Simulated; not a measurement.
# ScCu, HSE06: a self-consistent calculation at fixed positions

Program: an electronic-structure code (development build), plane waves with its own PAW datasets. The cell is strained, with displaced atoms. It was generated, and needn't be a real material.

## Input

Lengths are in Å, energies in eV and positions fractional. Keys for the starting density, mixing and convergence are left out.

```yaml
crystal:
  lattice:
    - [3.276625, -0.072641, 0.030748]
    - [-0.072641, 3.410437, 0.019094]
    - [0.030748, 0.019094, 3.31959]
  atoms:
    - { symbol: Sc, position: [0.492638, 0.535663, 0.511476] }
    - { symbol: Cu, position: [0.961489, 0.078269, 0.013126], spin: 1.0 }
kpoints:
  mp_grid: { grid: [6, 5, 5], shift: [0, 0, 0] }
magnetization:
  spin_polarized: true
scf:
  occupations: { method: fermi_dirac }
hamiltonian:
  pseudopotentials: { kind: paw }
  xc: hse06
basis:
  ecutwfc: 420
```

## Result

- Free energy: -8760.5940 eV per cell, -4380.2970 eV per atom (its zero depends on the PAW datasets)
- Energy extrapolated to zero smearing: -8760.5809 eV per cell
- Valence electrons: 30
- k-points at the start of the run: 76
- Spin: collinear, with every site's spin moment under 0.01 μB

Electrons near each atom are the smooth valence density's integral over a sphere (radii in Å: Sc 1.40, Cu 1.40). The spheres may overlap, only waves up to 11 Å⁻¹ are summed, and the values aren't ionic charges.

| Atom | Electrons |
|---|---|
| Sc 1 | 9.36 |
| Cu 2 | 18.51 |

Long-wave Fourier components of the smooth valence density, as its integral over the cell times exp(-iG·r), in electrons:

| h k l | d, Å | Re | Im |
|---|---|---|---|
| 0 1 0 | 3.408 | 6.89 | -5.78 |
| 0 0 1 | 3.319 | 8.50 | -0.77 |
| 1 0 0 | 3.274 | 8.12 | 3.35 |
| 1 -1 0 | 2.414 | 14.5 | 10.0 |
| 0 1 1 | 2.392 | 15.6 | -8.47 |
| 0 1 -1 | 2.364 | 16.6 | -5.84 |
| 1 0 1 | 2.353 | 17.5 | 1.90 |
| 1 1 0 | 2.311 | 17.0 | -3.98 |
| 1 0 -1 | 2.309 | 16.7 | 4.59 |
| 1 -1 1 | 1.958 | 4.94 | 5.97 |
| 1 -1 -1 | 1.947 | 3.86 | 6.75 |
| 1 1 1 | 1.916 | 6.60 | -2.62 |
| 1 1 -1 | 1.878 | 6.89 | -1.40 |
| 0 2 0 | 1.704 | 8.30 | -9.61 |

This state isn't known to be the ground state.
